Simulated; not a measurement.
# Ir2Cu2As2Se4, PBE +U: a self-consistent calculation at fixed positions

Program: an electronic-structure code (development build), plane waves with its own PAW datasets. The cell is a known structure type with other elements put in, at an estimated volume. It was generated, and needn't be a real material.

## Input

Lengths are in Å, energies in eV and positions fractional. Keys for the starting density, mixing and convergence are left out.

```yaml
crystal:
  lattice:
    - [-6.112513, 0.0, 0.0]
    - [0.0, 0.0, 3.923206]
    - [0.0, 8.291375, 1.961603]
  atoms:
    - { symbol: Ir, position: [0.75, 0.873, 0.36] }
    - { symbol: Ir, position: [0.25, 0.233, 0.64] }
    - { symbol: Cu, position: [0.751, 0.598, 0.908] }
    - { symbol: Cu, position: [0.251, 0.506, 0.092] }
    - { symbol: As, position: [0.133, 0.822, 0.46] }
    - { symbol: As, position: [0.633, 0.282, 0.54] }
    - { symbol: Se, position: [0.35, 0.634, 0.832] }
    - { symbol: Se, position: [0.85, 0.466, 0.168] }
    - { symbol: Se, position: [0.35, 0.934, 0.232] }
    - { symbol: Se, position: [0.85, 0.166, 0.768] }
kpoints:
  mp_grid: { grid: [3, 5, 2], shift: [0.0, 0.5, 0.0] }
magnetization:
  spin_polarized: true
scf:
  occupations: { method: fermi_dirac }
hamiltonian:
  pseudopotentials: { kind: paw }
  xc: pbe
  hubbard:
    projectors: all-electron-ortho-atomic
    sites:
      - { species: Cu, l: d, u: 5.86, j: 0.84 }
      - { species: Ir, l: d, u: 3.22, j: 0.6 }
    double_counting: amf
basis:
  ecutwfc: 420
```

## Result

- Free energy: -68712.3827 eV per cell, -6871.2383 eV per atom (its zero depends on the PAW datasets)
- Energy extrapolated to zero smearing: -68712.2716 eV per cell
- Valence electrons: 166
- k-points at the start of the run: 16
- Spin: collinear, with every site's spin moment under 0.01 μB

Electrons near each atom are the smooth valence density's integral over a sphere (radii in Å: Ir 1.40, Cu 1.40, As 1.40, Se 1.40). The spheres may overlap, only waves up to 11 Å⁻¹ are summed, and the values aren't ionic charges.

| Atom | Electrons |
|---|---|
| Ir 1 | 15.96 |
| Ir 2 | 15.96 |
| Cu 3 | 18.76 |
| Cu 4 | 18.76 |
| As 5 | 14.27 |
| As 6 | 14.27 |
| Se 7 | 15.14 |
| Se 8 | 15.14 |
| Se 9 | 15.21 |
| Se 10 | 15.21 |

Long-wave Fourier components of the smooth valence density, as its integral over the cell times exp(-iG·r), in electrons:

| h k l | d, Å | Re | Im |
|---|---|---|---|
| 0 0 1 | 8.291 | 1.45 | 0.00 |
| 1 0 1 | 4.920 | -4.72 | -2.16 |
| 1 0 -1 | 4.920 | 4.72 | 2.16 |
| 0 0 2 | 4.146 | -8.82 | 0.00 |
| 0 1 0 | 3.818 | -19.4 | 6.45 |
| 0 1 1 | 3.818 | -19.4 | 6.45 |
| 1 0 2 | 3.431 | -30.3 | -1.51 |
| 1 0 -2 | 3.431 | 30.3 | 1.51 |
| 1 1 0 | 3.238 | 8.35 | -4.10 |
| 1 1 1 | 3.238 | -8.36 | 4.11 |
| 1 -1 0 | 3.238 | -9.01 | -0.95 |
| 1 -1 -1 | 3.238 | 9.01 | 0.95 |
| 0 1 2 | 3.199 | -57.0 | 19.3 |
| 0 1 -1 | 3.199 | -56.9 | 19.3 |

This state isn't known to be the ground state.
